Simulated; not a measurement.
# SnMnF5Li, r2SCAN: a self-consistent calculation at fixed positions

Program: an electronic-structure code (development build), plane waves with its own PAW datasets. The cell is a crystal's, with a point defect. It was generated, and needn't be a real material.

## Input

Lengths are in Å, energies in eV and positions fractional. Keys for the starting density, mixing and convergence are left out.

```yaml
crystal:
  lattice:
    - [2.679468, 4.72692, -0.099147]
    - [-2.717955, 4.749141, -0.033778]
    - [-0.044106, -3.22553, 4.678207]
  atoms:
    - { symbol: Sn, position: [0.993486, 0.022034, 0.010621] }
    - { symbol: Mn, position: [0.512855, 0.49786, 0.506995] }
    - { symbol: F, position: [0.420656, 0.792318, 0.244275] }
    - { symbol: F, position: [0.031429, 0.415053, 0.24594] }
    - { symbol: Li, position: [0.821389, 0.017028, 0.254132] }
    - { symbol: F, position: [0.575069, 0.189302, 0.748022] }
    - { symbol: F, position: [0.975914, 0.585073, 0.740124] }
    - { symbol: F, position: [0.194233, 0.969564, 0.746688] }
kpoints:
  mp_grid: { grid: [4, 4, 4], shift: [0.5, 0.5, 0.5] }
magnetization:
  spin_polarized: false
scf:
  occupations: { method: fermi_dirac }
  lower_state_search: "off"
hamiltonian:
  pseudopotentials: { kind: paw }
  xc: r2scan
basis:
  ecutwfc: 500
```

## Result

- Free energy: -14191.9687 eV per cell, -1773.9961 eV per atom (its zero depends on the PAW datasets)
- Energy extrapolated to zero smearing: -14191.8573 eV per cell
- Valence electrons: 67
- k-points at the start of the run: 32
- Spin: not polarised

Electrons near each atom are the smooth valence density's integral over a sphere (radii in Å: Sn 1.40, Mn 1.40, F 0.96, Li 1.40). The spheres may overlap, only waves up to 11 Å⁻¹ are summed, and the values aren't ionic charges.

| Atom | Electrons |
|---|---|
| Sn 1 | 12.65 |
| Mn 2 | 13.64 |
| F 3 | 6.70 |
| F 4 | 6.74 |
| Li 5 | 3.01 |
| F 6 | 6.71 |
| F 7 | 6.68 |
| F 8 | 6.70 |

Long-wave Fourier components of the smooth valence density, as its integral over the cell times exp(-iG·r), in electrons:

| h k l | d, Å | Re | Im |
|---|---|---|---|
| 0 0 1 | 4.631 | -2.11 | 3.99 |
| 1 1 -1 | 4.523 | 8.09 | -1.57 |
| 0 1 0 | 4.467 | -0.52 | -0.48 |
| 1 0 0 | 4.381 | 2.47 | -3.01 |
| 1 0 -1 | 3.942 | 21.2 | -0.62 |
| 0 1 -1 | 3.883 | 17.3 | -4.63 |
| 1 1 0 | 3.862 | 15.9 | -4.73 |
| 1 1 -2 | 2.840 | 22.5 | 2.82 |
| 0 1 1 | 2.804 | 20.8 | 2.10 |
| 1 0 1 | 2.741 | 16.7 | -0.56 |
| 1 2 -1 | 2.736 | 5.50 | -2.73 |
| 2 1 -1 | 2.715 | 5.51 | 1.00 |
| 1 -1 0 | 2.698 | 3.02 | -2.53 |
| 1 0 -2 | 2.426 | -5.52 | 5.12 |

This state isn't known to be the ground state.
